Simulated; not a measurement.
# Cu2Sb2Mg2, r2SCAN: a self-consistent calculation at fixed positions

Program: an electronic-structure code (development build), plane waves with its own PAW datasets. The cell is a known structure type with other elements put in, at an estimated volume. It was generated, and needn't be a real material.

## Input

Lengths are in Å, energies in eV and positions fractional. Keys for the starting density, mixing and convergence are left out.

```yaml
crystal:
  lattice:
    - [4.204048, 0.0, 0.0]
    - [0.0, 4.204048, 0.0]
    - [0.0, 0.0, 6.620766]
  atoms:
    - { symbol: Cu, position: [0.0, 0.0, 0.0] }
    - { symbol: Cu, position: [0.5, 0.5, 0.0] }
    - { symbol: Sb, position: [0.5, 0.0, 0.665] }
    - { symbol: Sb, position: [0.0, 0.5, 0.335] }
    - { symbol: Mg, position: [0.5, 0.0, 0.25] }
    - { symbol: Mg, position: [0.0, 0.5, 0.75] }
kpoints:
  mp_grid: { grid: [4, 4, 3], shift: [0.0, 0.0, 0.5] }
magnetization:
  spin_polarized: false
scf:
  occupations: { method: fermi_dirac }
  lower_state_search: "off"
hamiltonian:
  pseudopotentials: { kind: paw }
  xc: r2scan
basis:
  ecutwfc: 500
```

## Result

- Free energy: -30113.3460 eV per cell, -5018.8910 eV per atom (its zero depends on the PAW datasets)
- Energy extrapolated to zero smearing: -30113.3123 eV per cell
- Valence electrons: 88
- k-points at the start of the run: 12
- Spin: not polarised

Electrons near each atom are the smooth valence density's integral over a sphere (radii in Å: Cu 1.40, Sb 1.40, Mg 1.40). The spheres may overlap, only waves up to 11 Å⁻¹ are summed, and the values aren't ionic charges.

| Atom | Electrons |
|---|---|
| Cu 1 | 18.42 |
| Cu 2 | 18.42 |
| Sb 3 | 13.12 |
| Sb 4 | 13.12 |
| Mg 5 | 9.08 |
| Mg 6 | 9.08 |

Long-wave Fourier components of the smooth valence density, as the integral over the cell of the density times exp(-iG·r), in electrons:

| h k l | d, Å | Re | Im |
|---|---|---|---|
| 0 0 1 | 6.621 | 22.3 | 0.00 |
| 0 1 1 | 3.549 | 0.00 | 2.20 |
| 0 1 -1 | 3.549 | 0.00 | -2.20 |
| 1 0 1 | 3.549 | 0.00 | -2.20 |
| 1 0 -1 | 3.549 | 0.00 | 2.20 |
| 0 0 2 | 3.310 | 6.39 | 0.00 |
| 1 1 0 | 2.973 | -2.62 | 0.00 |
| 1 -1 0 | 2.973 | -2.62 | 0.00 |
| 1 1 1 | 2.712 | 36.0 | 0.00 |
| 1 1 -1 | 2.712 | 36.0 | 0.00 |
| 1 -1 1 | 2.712 | 36.0 | 0.00 |
| 1 -1 -1 | 2.712 | 36.0 | 0.00 |
| 0 1 2 | 2.601 | 0.00 | -13.7 |
| 0 1 -2 | 2.601 | 0.00 | 13.7 |

This state isn't known to be the ground state.
